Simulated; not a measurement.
# OBr2, a composed functional: a self-consistent calculation at fixed positions

Program: an electronic-structure code (development build), plane waves with its own PAW datasets. The system is an isolated atom, molecule or cluster in a periodic box.

## Input

Lengths are in Å, energies in eV and positions fractional. Keys for the starting density, mixing and convergence are left out.

```yaml
crystal:
  lattice:
    - [10.444969, 0.0, 0.0]
    - [0.0, 10.1001, 0.0]
    - [0.0, 0.0, 11.479645]
  atoms:
    - { symbol: O, position: [0.573662808, 0.463050463, 0.448246434], spin: 0.3333 }
    - { symbol: Br, position: [0.426337192, 0.550947301, 0.385675105], spin: 0.3333 }
    - { symbol: Br, position: [0.542869586, 0.449052699, 0.614324895], spin: 0.3333 }
kpoints:
  mp_grid: { grid: [1, 1, 1], shift: [0.0, 0.0, 0.0] }
magnetization:
  spin_polarized: true
scf:
  occupations: { method: fermi_dirac }
hamiltonian:
  pseudopotentials: { kind: paw }
  xc:
    exchange: { pbe: { weight: 1.0, kappa: 1.193, mu: 0.1958 } }
    correlation: pbe
basis:
  ecutwfc: 420
total_charge: 1
```

## Result

- Free energy: -6103.2908 eV per cell, -2034.4303 eV per atom (its zero depends on the PAW datasets)
- Energy extrapolated to zero smearing: -6103.2620 eV per cell
- Valence electrons: 19
- k-points at the start of the run: 1
- Spin: collinear
- Total spin moment of the cell: about 1.0 μB

Electrons near each atom are the smooth valence density's integral over a sphere (radii in Å: O 0.95, Br 1.40). The spheres may overlap, only waves up to 11 Å⁻¹ are summed, and the values aren't ionic charges. The spin moments are the program's own, from other spheres that don't overlap.

| Atom | Electrons | Spin moment, μB |
|---|---|---|
| O 1 | 5.35 | 0.31 |
| Br 2 | 5.85 | 0.12 |
| Br 3 | 5.82 | 0.12 |

Long-wave Fourier components of the smooth valence density, as its integral over the cell times exp(-iG·r), in electrons:

| h k l | d, Å | Re | Im |
|---|---|---|---|
| 0 0 1 | 11.480 | -14.8 | -1.84 |
| 1 0 0 | 10.445 | -16.5 | 1.52 |
| 0 1 0 | 10.100 | -17.1 | -1.34 |
| 1 0 1 | 7.726 | 11.1 | -0.21 |
| 1 0 -1 | 7.726 | 14.7 | -3.01 |
| 0 1 1 | 7.583 | 15.3 | 3.00 |
| 0 1 -1 | 7.583 | 11.5 | -0.51 |
| 1 1 0 | 7.261 | 16.6 | -0.23 |
| 1 -1 0 | 7.261 | 13.0 | -2.73 |
| 1 1 1 | 6.136 | -13.1 | -1.26 |
| 1 1 -1 | 6.136 | -12.9 | 2.06 |
| 1 -1 1 | 6.136 | -7.01 | 1.69 |
| 1 -1 -1 | 6.136 | -13.4 | 3.73 |
| 0 0 2 | 5.740 | 5.85 | 3.12 |

This state isn't known to be the ground state.
